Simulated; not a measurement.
# Se4In2Zn, r2SCAN: a self-consistent calculation at fixed positions

Program: an electronic-structure code (development build), plane waves with its own PAW datasets. The cell is strained, with displaced atoms. It was generated, and needn't be a real material.

## Input

Lengths are in Å, energies in eV and positions fractional. Keys for the starting density, mixing and convergence are left out.

```yaml
crystal:
  lattice:
    - [-0.069487, 5.637751, 0.052986]
    - [5.685148, -0.069487, 0.028811]
    - [2.779025, 2.731156, -5.664241]
  atoms:
    - { symbol: Se, position: [0.392962, 0.447891, 0.708739] }
    - { symbol: Se, position: [0.598364, 0.110205, 0.318925] }
    - { symbol: Se, position: [0.913853, 0.905141, 0.749928] }
    - { symbol: Se, position: [0.140702, 0.681862, 0.246843] }
    - { symbol: In, position: [0.785743, 0.265425, 0.455859] }
    - { symbol: Zn, position: [0.987922, 0.985705, 0.014511] }
    - { symbol: In, position: [0.528856, 0.521908, 0.978067] }
kpoints:
  mp_grid: { grid: [4, 4, 3], shift: [0.5, 0.5, 0.0] }
magnetization:
  spin_polarized: false
scf:
  occupations: { method: cold, width: 0.0371 }
  lower_state_search: "off"
hamiltonian:
  pseudopotentials: { kind: paw }
  xc: r2scan
basis:
  ecutwfc: 500
```

## Result

- Free energy: -36463.8761 eV per cell, -5209.1252 eV per atom (its zero depends on the PAW datasets)
- Energy extrapolated to zero smearing: -36463.8761 eV per cell
- Valence electrons: 102
- k-points at the start of the run: 24
- Spin: not polarised

Electrons near each atom are the smooth valence density's integral over a sphere (radii in Å: Se 1.40, In 1.40, Zn 1.40). The spheres may overlap, only waves up to 11 Å⁻¹ are summed, and the values aren't ionic charges.

| Atom | Electrons |
|---|---|
| Se 1 | 15.06 |
| Se 2 | 15.51 |
| Se 3 | 15.23 |
| Se 4 | 15.14 |
| In 5 | 11.98 |
| Zn 6 | 11.38 |
| In 7 | 11.49 |

Long-wave Fourier components of the smooth valence density, as the integral over the cell of the density times exp(-iG·r), in electrons:

| h k l | d, Å | Re | Im |
|---|---|---|---|
| 0 0 1 | 5.704 | 1.51 | -1.52 |
| 0 1 0 | 5.109 | 2.26 | -0.82 |
| 1 0 0 | 5.091 | 0.92 | 8.49 |
| 0 1 1 | 5.066 | -1.95 | 10.0 |
| 1 0 1 | 5.015 | 6.03 | -8.49 |
| 1 -1 0 | 4.052 | 9.23 | 0.01 |
| 1 1 1 | 3.953 | 9.67 | 1.17 |
| 1 -1 -1 | 3.313 | 33.0 | -48.6 |
| 1 -1 1 | 3.294 | 19.8 | 44.2 |
| 1 1 0 | 3.281 | 37.2 | 38.2 |
| 1 1 2 | 3.219 | 7.82 | -40.3 |
| 1 0 -1 | 3.180 | 5.32 | -6.41 |
| 0 1 -1 | 3.176 | 1.93 | 19.3 |
| 0 1 2 | 3.145 | 7.46 | -5.42 |

This state isn't known to be the ground state.
